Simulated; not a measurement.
# Ge12Ca20, PBE: a self-consistent calculation at fixed positions

Program: an electronic-structure code (development build), plane waves with its own PAW datasets. The cell is a slab in vacuum. It was generated, and needn't be a real material.

## Input

Lengths are in Å, energies in eV and positions fractional. Keys for the starting density, mixing and convergence are left out.

```yaml
crystal:
  lattice:
    - [7.996756, 0.0, 0.0]
    - [3.857656, 8.348915, 0.0]
    - [0.0, 0.0, 21.036627]
  atoms:
    - { symbol: Ge, position: [0.582784, 0.890269, 0.289333] }
    - { symbol: Ge, position: [0.369938, 0.348553, 0.615112] }
    - { symbol: Ge, position: [0.196206, 0.680735, 0.125441] }
    - { symbol: Ge, position: [0.934679, 0.136163, 0.460465] }
    - { symbol: Ca, position: [0.512018, 0.359114, 0.057346] }
    - { symbol: Ca, position: [0.301702, 0.813059, 0.375318] }
    - { symbol: Ca, position: [0.976418, 0.411659, 0.10871] }
    - { symbol: Ca, position: [0.766278, 0.880919, 0.43346] }
    - { symbol: Ca, position: [0.998033, 0.642792, 0.276867] }
    - { symbol: Ca, position: [0.771656, 0.098384, 0.584016] }
    - { symbol: Ca, position: [0.553404, 0.558502, 0.223448] }
    - { symbol: Ca, position: [0.29608, 0.06464, 0.541681] }
    - { symbol: Ca, position: [0.744041, 0.163287, 0.313491] }
    - { symbol: Ca, position: [0.523144, 0.635625, 0.635754] }
    - { symbol: Ca, position: [0.41932, 0.744232, 0.044318] }
    - { symbol: Ca, position: [0.228568, 0.191465, 0.364943] }
    - { symbol: Ca, position: [0.173995, 0.021096, 0.196803] }
    - { symbol: Ca, position: [0.972436, 0.461812, 0.523626] }
    - { symbol: Ca, position: [0.724996, 0.921456, 0.160232] }
    - { symbol: Ca, position: [0.519542, 0.380611, 0.471611] }
    - { symbol: Ge, position: [0.774012, 0.232431, 0.180227] }
    - { symbol: Ge, position: [0.541618, 0.672856, 0.500552] }
    - { symbol: Ge, position: [0.299704, 0.147253, 0.08592] }
    - { symbol: Ge, position: [0.102937, 0.560201, 0.405966] }
    - { symbol: Ge, position: [0.954422, 0.342571, 0.23835] }
    - { symbol: Ge, position: [0.743928, 0.815908, 0.570405] }
    - { symbol: Ge, position: [0.599231, 0.015635, 0.010603] }
    - { symbol: Ge, position: [0.403105, 0.455556, 0.33505] }
    - { symbol: Ca, position: [0.966033, 0.044294, 0.04517] }
    - { symbol: Ca, position: [0.73761, 0.513753, 0.363478] }
    - { symbol: Ca, position: [0.394186, 0.288397, 0.211843] }
    - { symbol: Ca, position: [0.151087, 0.733862, 0.532782] }
kpoints:
  mp_grid: { grid: [3, 2, 1], shift: [0.0, 0.0, 0.0] }
magnetization:
  spin_polarized: false
scf:
  occupations: { method: fermi_dirac }
  lower_state_search: "off"
hamiltonian:
  pseudopotentials: { kind: paw }
  xc: pbe
basis:
  ecutwfc: 420
```

## Result

- Free energy: -87887.0029 eV per cell, -2746.4688 eV per atom (its zero depends on the PAW datasets)
- Energy extrapolated to zero smearing: -87886.6870 eV per cell
- Valence electrons: 368
- k-points at the start of the run: 4
- Spin: not polarised

Electrons near each atom are the smooth valence density's integral over a sphere (radii in Å: Ge 1.40, Ca 1.40). The spheres may overlap, only waves up to 11 Å⁻¹ are summed, and the values aren't ionic charges.

| Atom | Electrons |
|---|---|
| Ge 1 | 12.79 |
| Ge 2 | 12.60 |
| Ge 3 | 12.76 |
| Ge 4 | 12.79 |
| Ca 5 | 8.42 |
| Ca 6 | 8.41 |
| Ca 7 | 8.46 |
| Ca 8 | 8.41 |
| Ca 9 | 8.46 |
| Ca 10 | 8.46 |
| Ca 11 | 8.47 |
| Ca 12 | 8.33 |
| Ca 13 | 8.46 |
| Ca 14 | 8.36 |
| Ca 15 | 8.42 |
| Ca 16 | 8.36 |
| Ca 17 | 8.44 |
| Ca 18 | 8.40 |
| Ca 19 | 8.39 |
| Ca 20 | 8.46 |
| Ge 21 | 13.11 |
| Ge 22 | 12.89 |
| Ge 23 | 12.89 |
| Ge 24 | 12.93 |
| Ge 25 | 13.08 |
| Ge 26 | 12.84 |
| Ge 27 | 12.66 |
| Ge 28 | 13.03 |
| Ca 29 | 8.38 |
| Ca 30 | 8.47 |
| Ca 31 | 8.49 |
| Ca 32 | 8.44 |

Long-wave Fourier components of the smooth valence density, as the integral over the cell of the density times exp(-iG·r), in electrons:

| h k l | d, Å | Re | Im |
|---|---|---|---|
| 0 0 1 | 21.037 | -69.6 | -146 |
| 0 0 2 | 10.518 | 42.5 | -54.1 |
| 0 1 0 | 8.349 | -6.92 | -14.4 |
| 0 1 1 | 7.760 | 10.3 | -13.5 |
| 0 1 -1 | 7.760 | 51.5 | -31.8 |
| 1 0 0 | 7.259 | -27.1 | 6.99 |
| 1 1 0 | 7.165 | 3.89 | 12.5 |
| 0 0 3 | 7.012 | -12.2 | 2.52 |
| 1 0 1 | 6.862 | -2.39 | -20.4 |
| 1 0 -1 | 6.862 | -3.28 | -1.53 |
| 1 1 1 | 6.782 | -5.32 | -7.42 |
| 1 1 -1 | 6.782 | 7.33 | 3.70 |
| 0 1 2 | 6.539 | 9.94 | 4.14 |
| 0 1 -2 | 6.539 | 35.7 | 33.7 |

This state isn't known to be the ground state.
